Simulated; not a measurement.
# N3O6CdCs, r2SCAN: a self-consistent calculation at fixed positions

Program: an electronic-structure code (development build), plane waves with its own PAW datasets. The cell matches entry 1531096 of the Crystallography Open Database, at 0.987 times its volume per atom.

## Input

Lengths are in Å, energies in eV and positions fractional. Keys for the starting density, mixing and convergence are left out.

```yaml
crystal:
  lattice:
    - [3.84842947, 2.22188868, 3.12533991]
    - [-3.84842947, 2.22188868, 3.12533991]
    - [0.0, -4.44378731, 3.12533991]
  atoms:
    - { symbol: "N", position: [0.0395, 0.0897, 0.4851] }
    - { symbol: "N", position: [0.4851, 0.0395, 0.0897] }
    - { symbol: "N", position: [0.0897, 0.4851, 0.0395] }
    - { symbol: O, position: [0.8699, 0.0041, 0.6095] }
    - { symbol: O, position: [0.6095, 0.8699, 0.0041] }
    - { symbol: O, position: [0.0041, 0.6095, 0.8699] }
    - { symbol: Cd, position: [0.0194, 0.0193, 0.0194] }
    - { symbol: O, position: [0.2497, 0.0769, 0.5715] }
    - { symbol: O, position: [0.5715, 0.2497, 0.0769] }
    - { symbol: O, position: [0.0769, 0.5715, 0.2497] }
    - { symbol: Cs, position: [0.5553, 0.5552, 0.5553] }
kpoints:
  mp_grid: { grid: [4, 4, 4], shift: [0.5, 0.5, 0.5] }
magnetization:
  spin_polarized: false
scf:
  occupations: { method: fermi_dirac }
  lower_state_search: "off"
hamiltonian:
  pseudopotentials: { kind: paw }
  xc: r2scan
basis:
  ecutwfc: 500
```

## Result

- Free energy: -18511.3024 eV per cell, -1682.8457 eV per atom (its zero depends on the PAW datasets)
- Energy extrapolated to zero smearing: -18511.3024 eV per cell
- Valence electrons: 80
- k-points at the start of the run: 32
- Spin: not polarised

Electrons near each atom are the smooth valence density's integral over a sphere (radii in Å: N 1.02, O 0.95, Cd 1.40, Cs 1.40). The spheres may overlap, only waves up to 11 Å⁻¹ are summed, and the values aren't ionic charges.

| Atom | Electrons |
|---|---|
| N 1 | 6.14 |
| N 2 | 6.14 |
| N 3 | 6.14 |
| O 4 | 6.02 |
| O 5 | 6.02 |
| O 6 | 6.02 |
| Cd 7 | 18.51 |
| O 8 | 6.00 |
| O 9 | 6.00 |
| O 10 | 6.00 |
| Cs 11 | 6.70 |

Long-wave Fourier components of the smooth valence density, as its integral over the cell times exp(-iG·r), in electrons:

| h k l | d, Å | Re | Im |
|---|---|---|---|
| 0 0 1 | 5.433 | 19.7 | -2.09 |
| 0 1 0 | 5.433 | 19.7 | -2.08 |
| 1 0 0 | 5.433 | 19.7 | -2.09 |
| 0 1 -1 | 3.848 | 11.4 | -0.91 |
| 1 0 -1 | 3.848 | 11.4 | 0.92 |
| 1 -1 0 | 3.848 | 11.4 | -0.93 |
| 0 1 1 | 3.835 | 5.53 | 3.15 |
| 1 0 1 | 3.835 | 5.53 | 3.14 |
| 1 1 0 | 3.835 | 5.53 | 3.15 |
| 1 -1 1 | 3.140 | -5.78 | 6.88 |
| 1 -1 -1 | 3.140 | -5.78 | -6.90 |
| 1 1 -1 | 3.140 | -5.78 | 6.90 |
| 1 1 1 | 3.125 | 1.33 | 10.6 |
| 0 0 2 | 2.716 | 25.7 | -14.5 |

This state isn't known to be the ground state.
